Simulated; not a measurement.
# AuCl, a composed functional: a self-consistent calculation at fixed positions

Program: an electronic-structure code (development build), plane waves with its own PAW datasets. The cell is a known structure type with other elements put in, at an estimated volume. It was generated, and needn't be a real material.

## Input

Lengths are in Å, energies in eV and positions fractional. Keys for the starting density, mixing and convergence are left out.

```yaml
crystal:
  lattice:
    - [0.0, 2.786407, 2.786407]
    - [2.786407, 0.0, 2.786407]
    - [2.786407, 2.786407, 0.0]
  atoms:
    - { symbol: Au, position: [0.0, 0.0, 0.0] }
    - { symbol: Cl, position: [0.5, 0.5, 0.5] }
kpoints:
  mp_grid: { grid: [3, 3, 3], shift: [0, 0, 0] }
magnetization:
  spin_polarized: false
scf:
  occupations: { method: fermi_dirac }
hamiltonian:
  pseudopotentials: { kind: paw }
  xc: { exchange: pbe, correlation: pbe, exx: { coeff: 0.201 } }
basis:
  ecutwfc: 420
```

## Result

The hybrid ran on the mesh above. Its free energy and density were then corrected to a 6×6×6 mesh, by adding the change that a PBE run showed between the two meshes.

- Free energy: -14229.1485 eV per cell, -7114.5743 eV per atom (its zero depends on the PAW datasets)
- Valence electrons: 26
- k-points at the start of the run: 4
- Spin: not polarised

Electrons near each atom are the smooth valence density's integral over a sphere (radii in Å: Au 1.40, Cl 1.28). The spheres may overlap, only waves up to 11 Å⁻¹ are summed, and the values aren't ionic charges.

| Atom | Electrons |
|---|---|
| Au 1 | 17.60 |
| Cl 2 | 6.18 |

Long-wave Fourier components of the smooth valence density, as the integral over the cell of the density times exp(-iG·r), in electrons:

| h k l | d, Å | Re | Im |
|---|---|---|---|
| 0 0 1 | 3.217 | 8.65 | 0.00 |
| 0 1 0 | 3.217 | 8.65 | 0.00 |
| 1 0 0 | 3.217 | 8.65 | 0.00 |
| 1 1 1 | 3.217 | 8.65 | 0.00 |
| 0 1 1 | 2.786 | 14.1 | 0.00 |
| 1 0 1 | 2.786 | 14.1 | 0.00 |
| 1 1 0 | 2.786 | 14.1 | 0.00 |
| 1 2 1 | 1.970 | 8.31 | 0.00 |
| 2 1 1 | 1.970 | 8.31 | 0.00 |
| 0 1 -1 | 1.970 | 8.31 | 0.00 |
| 1 0 -1 | 1.970 | 8.31 | 0.00 |
| 1 1 2 | 1.970 | 8.31 | 0.00 |
| 1 -1 0 | 1.970 | 8.31 | 0.00 |
| 0 1 2 | 1.680 | 4.52 | 0.00 |

This state isn't known to be the ground state.
